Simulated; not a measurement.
# Gd4Si4, PBE: a self-consistent calculation at fixed positions

Program: an electronic-structure code (development build), plane waves with its own PAW datasets. The cell matches entry 9007791 of the Crystallography Open Database, at 0.978 times its volume per atom.

## Input

Lengths are in Å, energies in eV and positions fractional. Keys for the starting density, mixing and convergence are left out.

```yaml
crystal:
  lattice:
    - [7.91293933, 0.0, 0.0]
    - [0.0, 3.82893765, 0.0]
    - [0.0, 0.0, 5.7096626]
  atoms:
    - { symbol: Gd, position: [0.1791, 0.25, 0.3857], spin: 7.0 }
    - { symbol: Gd, position: [0.3209, 0.75, 0.8857], spin: 7.0 }
    - { symbol: Gd, position: [0.6791, 0.25, 0.1143], spin: 7.0 }
    - { symbol: Gd, position: [0.8209, 0.75, 0.6143], spin: 7.0 }
    - { symbol: Si, position: [0.5371, 0.25, 0.6269], spin: 0.0 }
    - { symbol: Si, position: [0.9629, 0.75, 0.1269], spin: 0.0 }
    - { symbol: Si, position: [0.0371, 0.25, 0.8731], spin: 0.0 }
    - { symbol: Si, position: [0.4629, 0.75, 0.3731], spin: 0.0 }
kpoints:
  mp_grid: { grid: [3, 5, 3], shift: [0.5, 0.5, 0.0] }
magnetization:
  spin_polarized: true
scf:
  occupations: { method: gaussian, width: 0.0101 }
hamiltonian:
  pseudopotentials: { kind: paw }
  xc: pbe
basis:
  ecutwfc: 420
```

## Result

- Free energy: -39878.5495 eV per cell, -4984.8187 eV per atom (its zero depends on the PAW datasets)
- Energy extrapolated to zero smearing: -39878.5495 eV per cell
- Valence electrons: 88
- k-points at the start of the run: 12
- Spin: collinear
- Total spin moment of the cell: about 29.0 μB

Electrons near each atom are the smooth valence density's integral over a sphere (radii in Å: Gd 1.40, Si 1.40). The spheres may overlap, only waves up to 11 Å⁻¹ are summed, and the values aren't ionic charges. The spin moments are the program's own, from other spheres that don't overlap.

| Atom | Electrons | Spin moment, μB |
|---|---|---|
| Gd 1 | 15.79 | 7.04 |
| Gd 2 | 15.79 | 7.04 |
| Gd 3 | 15.79 | 7.04 |
| Gd 4 | 15.79 | 7.04 |
| Si 5 | 3.48 | -0.04 |
| Si 6 | 3.48 | -0.04 |
| Si 7 | 3.48 | -0.04 |
| Si 8 | 3.48 | -0.04 |

Long-wave Fourier components of the smooth valence density, as its integral over the cell times exp(-iG·r), in electrons:

| h k l | d, Å | Re | Im |
|---|---|---|---|
| 1 0 1 | 4.630 | -11.5 | 0.00 |
| 1 0 -1 | 4.630 | -11.5 | 0.00 |
| 2 0 0 | 3.957 | -25.0 | 0.00 |
| 2 0 1 | 3.252 | -21.0 | 0.00 |
| 2 0 -1 | 3.252 | 21.0 | 0.00 |
| 0 1 1 | 3.180 | -24.9 | 0.00 |
| 0 1 -1 | 3.180 | 24.9 | 0.00 |
| 1 1 1 | 2.951 | 27.1 | 0.00 |
| 1 1 -1 | 2.951 | 27.1 | 0.00 |
| 1 -1 1 | 2.951 | -27.1 | 0.00 |
| 1 -1 -1 | 2.951 | -27.1 | 0.00 |
| 0 0 2 | 2.855 | 5.01 | 0.00 |
| 2 1 0 | 2.751 | -31.3 | 0.00 |
| 2 -1 0 | 2.751 | 31.3 | 0.00 |

This state isn't known to be the ground state.
